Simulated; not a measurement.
# SnCoSc, r2SCAN: a self-consistent calculation at fixed positions

Program: an electronic-structure code (development build), plane waves with its own PAW datasets. The system is an isolated atom, molecule or cluster in a periodic box.

## Input

Lengths are in Å, energies in eV and positions fractional. Keys for the starting density, mixing and convergence are left out.

```yaml
crystal:
  lattice:
    - [15.827796, 0.0, 0.0]
    - [0.0, 15.827796, 0.0]
    - [0.0, 0.0, 15.827796]
  atoms:
    - { symbol: Sn, position: [0.5, 0.5, 0.5] }
    - { symbol: Co, position: [0.405301036, 0.594698964, 0.594698964] }
    - { symbol: Sc, position: [0.310602072, 0.5, 0.5] }
kpoints:
  mp_grid: { grid: [1, 1, 1], shift: [0.0, 0.0, 0.0] }
magnetization:
  spin_polarized: false
scf:
  occupations: { method: fermi_dirac }
  lower_state_search: "off"
hamiltonian:
  pseudopotentials: { kind: paw }
  xc: r2scan
basis:
  ecutwfc: 500
```

## Result

- Free energy: -13302.7585 eV per cell, -4434.2528 eV per atom (its zero depends on the PAW datasets)
- Energy extrapolated to zero smearing: -13302.7153 eV per cell
- Valence electrons: 42
- k-points at the start of the run: 1
- Spin: not polarised

Electrons near each atom are the smooth valence density's integral over a sphere (radii in Å: Sn 1.40, Co 1.39, Sc 1.40). The spheres may overlap, only waves up to 11 Å⁻¹ are summed, and the values aren't ionic charges.

| Atom | Electrons |
|---|---|
| Sn 1 | 12.10 |
| Co 2 | 16.15 |
| Sc 3 | 9.31 |

Long-wave Fourier components of the smooth valence density, as its integral over the cell times exp(-iG·r), in electrons:

| h k l | d, Å | Re | Im |
|---|---|---|---|
| 0 0 1 | 15.828 | -38.2 | 9.45 |
| 0 1 0 | 15.828 | -38.2 | 9.45 |
| 1 0 0 | 15.828 | -31.7 | -19.1 |
| 0 1 1 | 11.192 | 29.9 | -15.5 |
| 0 1 -1 | 11.192 | 40.3 | 0.00 |
| 1 0 1 | 11.192 | 34.0 | 9.52 |
| 1 0 -1 | 11.192 | 23.5 | 24.9 |
| 1 1 0 | 11.192 | 34.0 | 9.52 |
| 1 -1 0 | 11.192 | 23.5 | 24.9 |
| 1 1 1 | 9.138 | -30.6 | -0.07 |
| 1 1 -1 | 9.138 | -30.5 | -18.4 |
| 1 -1 1 | 9.138 | -30.5 | -18.4 |
| 1 -1 -1 | 9.138 | -13.4 | -25.3 |
| 0 0 2 | 7.914 | 28.6 | -15.1 |

This state isn't known to be the ground state.
